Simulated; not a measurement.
# In3Rh3Ce3, PBE: a self-consistent calculation at fixed positions

Program: an electronic-structure code (development build), plane waves with its own PAW datasets. The cell is a known structure type with other elements put in, at an estimated volume. It was generated, and needn't be a real material.

## Input

Lengths are in Å, energies in eV and positions fractional. Keys for the starting density, mixing and convergence are left out.

```yaml
crystal:
  lattice:
    - [3.752519, 6.499548, 0.0]
    - [-3.752519, 6.499548, 0.0]
    - [0.0, 0.0, 3.972943]
  atoms:
    - { symbol: In, position: [0.74758, 0.25242, 0.0] }
    - { symbol: In, position: [0.25242, 0.0, 0.0] }
    - { symbol: In, position: [0.0, 0.74758, 0.0] }
    - { symbol: Rh, position: [0.0, 0.0, 0.5], spin: 1.0 }
    - { symbol: Rh, position: [0.3333, 0.3334, 0.0], spin: 1.0 }
    - { symbol: Rh, position: [0.6667, 0.6666, 0.0], spin: 1.0 }
    - { symbol: Ce, position: [0.40915, 0.59085, 0.5], spin: -1.0 }
    - { symbol: Ce, position: [0.59085, 0.0, 0.5], spin: -1.0 }
    - { symbol: Ce, position: [0.0, 0.40915, 0.5], spin: -1.0 }
kpoints:
  mp_grid: { grid: [3, 3, 5], shift: [0.0, 0.0, 0.0] }
magnetization:
  spin_polarized: true
scf:
  occupations: { method: fermi_dirac, width: 0.0675 }
hamiltonian:
  pseudopotentials: { kind: paw }
  xc: pbe
basis:
  ecutwfc: 420
```

## Result

- Free energy: -55735.2613 eV per cell, -6192.8068 eV per atom (its zero depends on the PAW datasets)
- Energy extrapolated to zero smearing: -55735.1608 eV per cell
- Valence electrons: 126
- k-points at the start of the run: 12
- Spin: collinear, with every site's spin moment under 0.01 μB

Electrons near each atom are the smooth valence density's integral over a sphere (radii in Å: In 1.40, Rh 1.40, Ce 1.40). The spheres may overlap, only waves up to 11 Å⁻¹ are summed, and the values aren't ionic charges.

| Atom | Electrons |
|---|---|
| In 1 | 11.66 |
| In 2 | 11.66 |
| In 3 | 11.66 |
| Rh 4 | 16.36 |
| Rh 5 | 16.29 |
| Rh 6 | 16.29 |
| Ce 7 | 9.39 |
| Ce 8 | 9.39 |
| Ce 9 | 9.39 |

Long-wave Fourier components of the smooth valence density, as its integral over the cell times exp(-iG·r), in electrons:

| h k l | d, Å | Re | Im |
|---|---|---|---|
| 0 1 0 | 6.500 | 4.50 | 0.00 |
| 1 0 0 | 6.500 | 4.52 | 0.00 |
| 1 1 0 | 6.500 | 4.52 | 0.00 |
| 0 0 1 | 3.973 | 20.8 | 0.00 |
| 1 2 0 | 3.752 | 20.5 | -5.75 |
| 1 -1 0 | 3.752 | 20.5 | -5.75 |
| 2 1 0 | 3.752 | 20.5 | 5.75 |
| 0 1 1 | 3.390 | -11.8 | 0.00 |
| 0 1 -1 | 3.390 | -11.8 | 0.00 |
| 1 0 1 | 3.390 | -11.8 | 0.00 |
| 1 0 -1 | 3.390 | -11.8 | 0.00 |
| 1 1 1 | 3.390 | -11.8 | 0.00 |
| 1 1 -1 | 3.390 | -11.8 | 0.00 |
| 0 2 0 | 3.250 | 1.45 | 0.00 |

This state isn't known to be the ground state. An open f shell has many self-consistent states, and a run often ends in a higher one.
